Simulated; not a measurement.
# Bi2O9SrTa2, PBEsol: a self-consistent calculation at fixed positions

Program: an electronic-structure code (development build), plane waves with its own PAW datasets. The cell is strained, with displaced atoms. It was generated, and needn't be a real material.

## Input

Lengths are in Å, energies in eV and positions fractional. Keys for the starting density, mixing and convergence are left out.

```yaml
crystal:
  lattice:
    - [-2.2952598, 2.05953891, 12.49813327]
    - [1.64307394, -1.8467848, 12.36303586]
    - [2.28432807, 1.83585307, -12.46490261]
  atoms:
    - { symbol: Bi, position: [0.21904584, 0.19575017, 0.01002734] }
    - { symbol: Bi, position: [0.7977313, 0.78891806, 0.99135792] }
    - { symbol: O, position: [0.50650335, 0.48842395, 0.9930042] }
    - { symbol: O, position: [0.33833872, 0.34494986, 0.98681518] }
    - { symbol: O, position: [0.64469017, 0.64670101, 0.98637027] }
    - { symbol: Sr, position: [0.99915101, 0.99090444, 0.98982771] }
    - { symbol: O, position: [0.74159382, 0.26716577, 0.50775693] }
    - { symbol: O, position: [0.22346867, 0.75060014, 0.47483354] }
    - { symbol: O, position: [0.57374501, 0.08479124, 0.50702519] }
    - { symbol: O, position: [0.08158791, 0.56757606, 0.4966119] }
    - { symbol: O, position: [0.41910324, 0.91502734, 0.49209259] }
    - { symbol: O, position: [0.92655655, 0.42395795, 0.49942612] }
    - { symbol: Ta, position: [0.42400958, 0.41680353, 0.00900949] }
    - { symbol: Ta, position: [0.58390659, 0.60420056, 0.01828798] }
kpoints:
  mp_grid: { grid: [5, 5, 6], shift: [0.0, 0.5, 0.5] }
magnetization:
  spin_polarized: false
scf:
  occupations: { method: cold, width: 0.0374 }
  lower_state_search: "off"
hamiltonian:
  pseudopotentials: { kind: paw }
  xc: pbesol
basis:
  ecutwfc: 420
```

## Result

- Free energy: -52645.6056 eV per cell, -3760.4004 eV per atom (its zero depends on the PAW datasets)
- Energy extrapolated to zero smearing: -52645.6056 eV per cell
- Valence electrons: 120
- k-points at the start of the run: 75
- Spin: not polarised

Electrons near each atom are the smooth valence density's integral over a sphere (radii in Å: Bi 1.40, O 0.95, Sr 1.40, Ta 1.40). The spheres may overlap, only waves up to 11 Å⁻¹ are summed, and the values aren't ionic charges.

| Atom | Electrons |
|---|---|
| Bi 1 | 12.60 |
| Bi 2 | 12.64 |
| O 3 | 5.74 |
| O 4 | 5.85 |
| O 5 | 5.85 |
| Sr 6 | 8.08 |
| O 7 | 5.68 |
| O 8 | 5.67 |
| O 9 | 5.79 |
| O 10 | 5.81 |
| O 11 | 5.80 |
| O 12 | 5.81 |
| Ta 13 | 12.71 |
| Ta 14 | 12.69 |

Long-wave Fourier components of the smooth valence density, as the integral over the cell of the density times exp(-iG·r), in electrons:

| h k l | d, Å | Re | Im |
|---|---|---|---|
| 1 1 -1 | 12.417 | 1.76 | -0.06 |
| 2 2 -2 | 6.208 | 6.20 | -0.08 |
| 3 3 -3 | 4.139 | -22.6 | -0.35 |
| 1 0 -1 | 3.907 | -13.0 | -0.35 |
| 1 0 0 | 3.858 | -14.0 | -0.33 |
| 0 1 0 | 3.845 | -14.0 | 0.77 |
| 0 1 -1 | 3.838 | -12.6 | 0.42 |
| 2 1 -2 | 3.619 | -4.83 | 0.55 |
| 2 1 -1 | 3.547 | -3.92 | 1.28 |
| 1 2 -2 | 3.502 | -2.89 | -1.52 |
| 1 2 -1 | 3.476 | -3.25 | -0.56 |
| 3 2 -3 | 3.160 | 27.9 | -0.75 |
| 4 4 -4 | 3.104 | -11.4 | -0.39 |
| 3 2 -2 | 3.090 | 27.9 | -0.09 |

This state isn't known to be the ground state.
